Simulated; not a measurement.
# Ba4Sn4Zn2, a composed functional: a self-consistent calculation at fixed positions

Program: an electronic-structure code (development build), plane waves with its own PAW datasets. The cell is a known structure type with other elements put in, then strained and with its atoms displaced. It was generated, and needn't be a real material.

## Input

Lengths are in Å, energies in eV and positions fractional. Keys for the starting density, mixing and convergence are left out.

```yaml
crystal:
  lattice:
    - [0.016408, 0.426536, 6.966671]
    - [6.829484, -3.326413, 3.279611]
    - [6.875542, 3.449166, -3.246293]
  atoms:
    - { symbol: Ba, position: [0.296368, 0.060794, 0.651018] }
    - { symbol: Ba, position: [0.679554, 0.933198, 0.343451] }
    - { symbol: Ba, position: [0.172653, 0.691409, 0.051868] }
    - { symbol: Ba, position: [0.801432, 0.331771, 0.914487] }
    - { symbol: Sn, position: [0.300598, 0.815569, 0.403318] }
    - { symbol: Sn, position: [0.703126, 0.18239, 0.58499] }
    - { symbol: Sn, position: [0.217336, 0.400278, 0.823781] }
    - { symbol: Sn, position: [0.778645, 0.597673, 0.184136] }
    - { symbol: Zn, position: [0.230029, 0.497838, 0.484451] }
    - { symbol: Zn, position: [0.730995, 0.526134, 0.482963] }
kpoints:
  mp_grid: { grid: [2, 2, 2], shift: [0, 0, 0] }
magnetization:
  spin_polarized: false
scf:
  occupations: { method: cold, width: 0.0517 }
hamiltonian:
  pseudopotentials: { kind: paw }
  xc: { exchange: pbe, correlation: pbe, exx: { coeff: 0.189 } }
basis:
  ecutwfc: 420
```

## Result

The hybrid ran on the mesh above. Its free energy and density were then corrected to a 4×3×3 mesh, by adding the change that a PBE run showed between the two meshes.

- Free energy: -54558.3464 eV per cell, -5455.8346 eV per atom (its zero depends on the PAW datasets)
- Valence electrons: 120
- k-points at the start of the run: 8
- Spin: not polarised

Electrons near each atom are the smooth valence density's integral over a sphere (radii in Å: Ba 1.40, Sn 1.40, Zn 1.40). The spheres may overlap, only waves up to 11 Å⁻¹ are summed, and the values aren't ionic charges.

| Atom | Electrons |
|---|---|
| Ba 1 | 7.39 |
| Ba 2 | 7.40 |
| Ba 3 | 7.38 |
| Ba 4 | 7.38 |
| Sn 5 | 12.34 |
| Sn 6 | 12.29 |
| Sn 7 | 12.26 |
| Sn 8 | 12.31 |
| Zn 9 | 11.27 |
| Zn 10 | 11.39 |

Long-wave Fourier components of the smooth valence density, as its integral over the cell times exp(-iG·r), in electrons:

| h k l | d, Å | Re | Im |
|---|---|---|---|
| 0 1 1 | 6.852 | 27.1 | 0.51 |
| 0 0 1 | 6.392 | -27.0 | -1.96 |
| 0 1 0 | 6.302 | -24.3 | 2.29 |
| 1 1 0 | 6.190 | -1.91 | -1.41 |
| 1 0 -1 | 6.175 | 1.61 | -2.42 |
| 1 0 0 | 5.313 | -2.06 | 0.20 |
| 1 1 -1 | 4.701 | 3.98 | -0.10 |
| 1 1 1 | 4.230 | -17.5 | 2.08 |
| 1 -1 -1 | 4.168 | 18.5 | -1.40 |
| 1 0 -2 | 3.893 | -17.3 | -0.24 |
| 0 1 2 | 3.881 | -15.5 | -4.11 |
| 1 2 0 | 3.860 | 22.4 | 0.00 |
| 0 2 1 | 3.821 | -20.6 | 2.45 |
| 1 2 1 | 3.819 | -2.50 | 0.10 |

This state isn't known to be the ground state.
